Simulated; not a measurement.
# Ni6Hg2, PBE: a self-consistent calculation at fixed positions

Program: an electronic-structure code (development build), plane waves with its own PAW datasets. The cell is a known structure type with other elements put in, at an estimated volume. It was generated, and needn't be a real material.

## Input

Lengths are in Å, energies in eV and positions fractional. Keys for the starting density, mixing and convergence are left out.

```yaml
crystal:
  lattice:
    - [0.0, 0.0, 5.898116]
    - [4.749163, -3.362961, 2.949058]
    - [4.749163, 3.362961, -2.949058]
  atoms:
    - { symbol: Ni, position: [0.5, 0.0, 0.5] }
    - { symbol: Ni, position: [0.0, 0.0, 0.5] }
    - { symbol: Ni, position: [0.5, 0.5, 0.0] }
    - { symbol: Ni, position: [0.0, 0.5, 0.0] }
    - { symbol: Hg, position: [0.5, 0.0, 0.0] }
    - { symbol: Ni, position: [0.5, 0.5, 0.5] }
    - { symbol: Ni, position: [0.0, 0.5, 0.5] }
    - { symbol: Hg, position: [0.0, 0.0, 0.0] }
kpoints:
  mp_grid: { grid: [4, 4, 4], shift: [0.0, 0.5, 0.5] }
magnetization:
  spin_polarized: false
scf:
  occupations: { method: fermi_dirac }
  lower_state_search: "off"
hamiltonian:
  pseudopotentials: { kind: paw }
  xc: pbe
basis:
  ecutwfc: 420
```

## Result

- Free energy: -62654.0559 eV per cell, -7831.7570 eV per atom (its zero depends on the PAW datasets)
- Energy extrapolated to zero smearing: -62653.6450 eV per cell
- Valence electrons: 148
- k-points at the start of the run: 17
- Spin: not polarised

Electrons near each atom are the smooth valence density's integral over a sphere (radii in Å: Ni 1.38, Hg 1.40). The spheres may overlap, only waves up to 11 Å⁻¹ are summed, and the values aren't ionic charges.

| Atom | Electrons |
|---|---|
| Ni 1 | 16.90 |
| Ni 2 | 16.90 |
| Ni 3 | 16.90 |
| Ni 4 | 16.90 |
| Hg 5 | 18.45 |
| Ni 6 | 16.88 |
| Ni 7 | 16.88 |
| Hg 8 | 18.45 |

Long-wave Fourier components of the smooth valence density, as its integral over the cell times exp(-iG·r), in electrons:

| h k l | d, Å | Re | Im |
|---|---|---|---|
| 0 0 1 | 5.489 | 1.49 | 0.00 |
| 0 1 0 | 5.489 | 1.49 | 0.00 |
| 0 1 1 | 4.749 | 0.82 | 0.00 |
| 0 1 -1 | 3.363 | -1.28 | 0.00 |
| 2 1 -1 | 2.949 | -2.25 | 0.00 |
| 0 1 2 | 2.865 | -2.51 | 0.00 |
| 0 2 1 | 2.865 | -2.51 | 0.00 |
| 0 0 2 | 2.744 | 101 | 0.00 |
| 0 2 0 | 2.744 | 101 | 0.00 |
| 2 0 -1 | 2.598 | -3.32 | 0.00 |
| 2 1 0 | 2.598 | -3.32 | 0.00 |
| 2 1 -2 | 2.598 | -3.32 | 0.00 |
| 2 2 -1 | 2.598 | -3.32 | 0.00 |
| 2 0 -2 | 2.505 | 94.7 | 0.00 |

This state isn't known to be the ground state.
